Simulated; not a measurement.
# Al3AsPd2, r2SCAN: a self-consistent calculation at fixed positions

Program: an electronic-structure code (development build), plane waves with its own PAW datasets. The cell is a known structure type with other elements put in, at an estimated volume. It was generated, and needn't be a real material.

## Input

Lengths are in Å, energies in eV and positions fractional. Keys for the starting density, mixing and convergence are left out.

```yaml
crystal:
  lattice:
    - [5.27890765, 0.0, 0.0]
    - [-2.63945383, 4.57167042, 0.0]
    - [0.0, 0.0, 4.07907264]
  atoms:
    - { symbol: Al, position: [0.5, 0.0, 0.5] }
    - { symbol: Al, position: [0.5, 0.5, 0.5] }
    - { symbol: Al, position: [0.0, 0.5, 0.5] }
    - { symbol: As, position: [0.0, 0.0, 0.0] }
    - { symbol: Pd, position: [0.3333, 0.6667, 0.0] }
    - { symbol: Pd, position: [0.6666, 0.3333, 0.0] }
kpoints:
  mp_grid: { grid: [4, 4, 5], shift: [0.0, 0.0, 0.0] }
magnetization:
  spin_polarized: false
scf:
  occupations: { method: fermi_dirac }
  lower_state_search: "off"
hamiltonian:
  pseudopotentials: { kind: paw }
  xc: r2scan
basis:
  ecutwfc: 500
```

## Result

- Free energy: -20458.5315 eV per cell, -3409.7553 eV per atom (its zero depends on the PAW datasets)
- Energy extrapolated to zero smearing: -20458.5024 eV per cell
- Valence electrons: 60
- k-points at the start of the run: 21
- Spin: not polarised

Electrons near each atom are the smooth valence density's integral over a sphere (radii in Å: Al 1.40, As 1.40, Pd 1.40). The spheres may overlap, only waves up to 11 Å⁻¹ are summed, and the values aren't ionic charges.

| Atom | Electrons |
|---|---|
| Al 1 | 2.38 |
| Al 2 | 2.38 |
| Al 3 | 2.38 |
| As 4 | 13.69 |
| Pd 5 | 17.56 |
| Pd 6 | 17.56 |

Long-wave Fourier components of the smooth valence density, as its integral over the cell times exp(-iG·r), in electrons:

| h k l | d, Å | Re | Im |
|---|---|---|---|
| 0 1 0 | 4.572 | -3.91 | 0.00 |
| 1 0 0 | 4.572 | -3.92 | 0.00 |
| 1 -1 0 | 4.572 | -3.92 | 0.00 |
| 0 0 1 | 4.079 | 36.4 | 0.00 |
| 0 1 1 | 3.044 | -1.18 | 0.00 |
| 0 1 -1 | 3.044 | -1.18 | 0.00 |
| 1 0 1 | 3.044 | -1.18 | 0.00 |
| 1 0 -1 | 3.044 | -1.18 | 0.00 |
| 1 -1 1 | 3.044 | -1.18 | 0.00 |
| 1 -1 -1 | 3.044 | -1.18 | 0.00 |
| 1 1 0 | 2.639 | 29.9 | 0.01 |
| 1 -2 0 | 2.639 | 29.9 | 0.01 |
| 2 -1 0 | 2.639 | 29.9 | 0.01 |
| 0 2 0 | 2.286 | -0.70 | 0.00 |

This state isn't known to be the ground state.
